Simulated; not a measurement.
# O4I2Be2Ba2, PBE: a self-consistent calculation at fixed positions

Program: an electronic-structure code (development build), plane waves with its own PAW datasets. The cell is a known structure type with other elements put in, then strained and with its atoms displaced. It was generated, and needn't be a real material.

## Input

Lengths are in Å, energies in eV and positions fractional. Keys for the starting density, mixing and convergence are left out.

```yaml
crystal:
  lattice:
    - [5.676602, -0.001103, -0.00055]
    - [2.839579, -6.58055, -0.000262]
    - [0.000529, 1.1e-05, -5.465134]
  atoms:
    - { symbol: O, position: [0.28365, 0.985681, 0.971987] }
    - { symbol: O, position: [0.740987, 0.986227, 0.503326] }
    - { symbol: O, position: [0.746153, 0.967514, 0.001428] }
    - { symbol: O, position: [0.264087, 0.989009, 0.528073] }
    - { symbol: I, position: [0.740587, 0.534841, 0.759251] }
    - { symbol: I, position: [0.227259, 0.509187, 0.265929] }
    - { symbol: Be, position: [0.093355, 0.887156, 0.749863] }
    - { symbol: Be, position: [0.913218, 0.126324, 0.256125] }
    - { symbol: Ba, position: [0.375337, 0.203024, 0.743904] }
    - { symbol: Ba, position: [0.599293, 0.802173, 0.240222] }
kpoints:
  mp_grid: { grid: [4, 3, 4], shift: [0.0, 0.5, 0.0] }
magnetization:
  spin_polarized: false
scf:
  occupations: { method: fermi_dirac, width: 0.0965 }
  lower_state_search: "off"
hamiltonian:
  pseudopotentials: { kind: paw }
  xc: pbe
basis:
  ecutwfc: 420
```

## Result

- Free energy: -29378.7733 eV per cell, -2937.8773 eV per atom (its zero depends on the PAW datasets)
- Energy extrapolated to zero smearing: -29378.6549 eV per cell
- Valence electrons: 82
- k-points at the start of the run: 26
- Spin: not polarised

Electrons near each atom are the smooth valence density's integral over a sphere (radii in Å: O 0.95, I 1.40, Be 1.31, Ba 1.40). The spheres may overlap, only waves up to 11 Å⁻¹ are summed, and the values aren't ionic charges.

| Atom | Electrons |
|---|---|
| O 1 | 5.61 |
| O 2 | 5.52 |
| O 3 | 5.54 |
| O 4 | 5.60 |
| I 5 | 15.11 |
| I 6 | 15.11 |
| Be 7 | 1.49 |
| Be 8 | 0.99 |
| Ba 9 | 7.68 |
| Ba 10 | 7.73 |

Long-wave Fourier components of the smooth valence density, as its integral over the cell times exp(-iG·r), in electrons:

| h k l | d, Å | Re | Im |
|---|---|---|---|
| 0 1 0 | 6.580 | -0.08 | 6.59 |
| 0 0 1 | 5.465 | -0.52 | 2.14 |
| 1 1 0 | 5.213 | -15.6 | -0.87 |
| 1 0 0 | 5.212 | -9.41 | -0.66 |
| 0 1 -1 | 4.204 | -7.13 | -0.68 |
| 0 1 1 | 4.204 | 8.02 | 3.39 |
| 1 1 1 | 3.772 | 19.0 | -3.50 |
| 1 0 1 | 3.772 | -15.9 | 0.11 |
| 1 1 -1 | 3.772 | -21.2 | -0.88 |
| 1 0 -1 | 3.771 | 14.3 | 4.44 |
| 1 2 0 | 3.472 | 4.56 | -1.31 |
| 1 -1 0 | 3.470 | 3.57 | 0.63 |
| 0 2 0 | 3.290 | 32.7 | -1.39 |
| 1 2 1 | 2.931 | -25.4 | 4.09 |

This state isn't known to be the ground state.
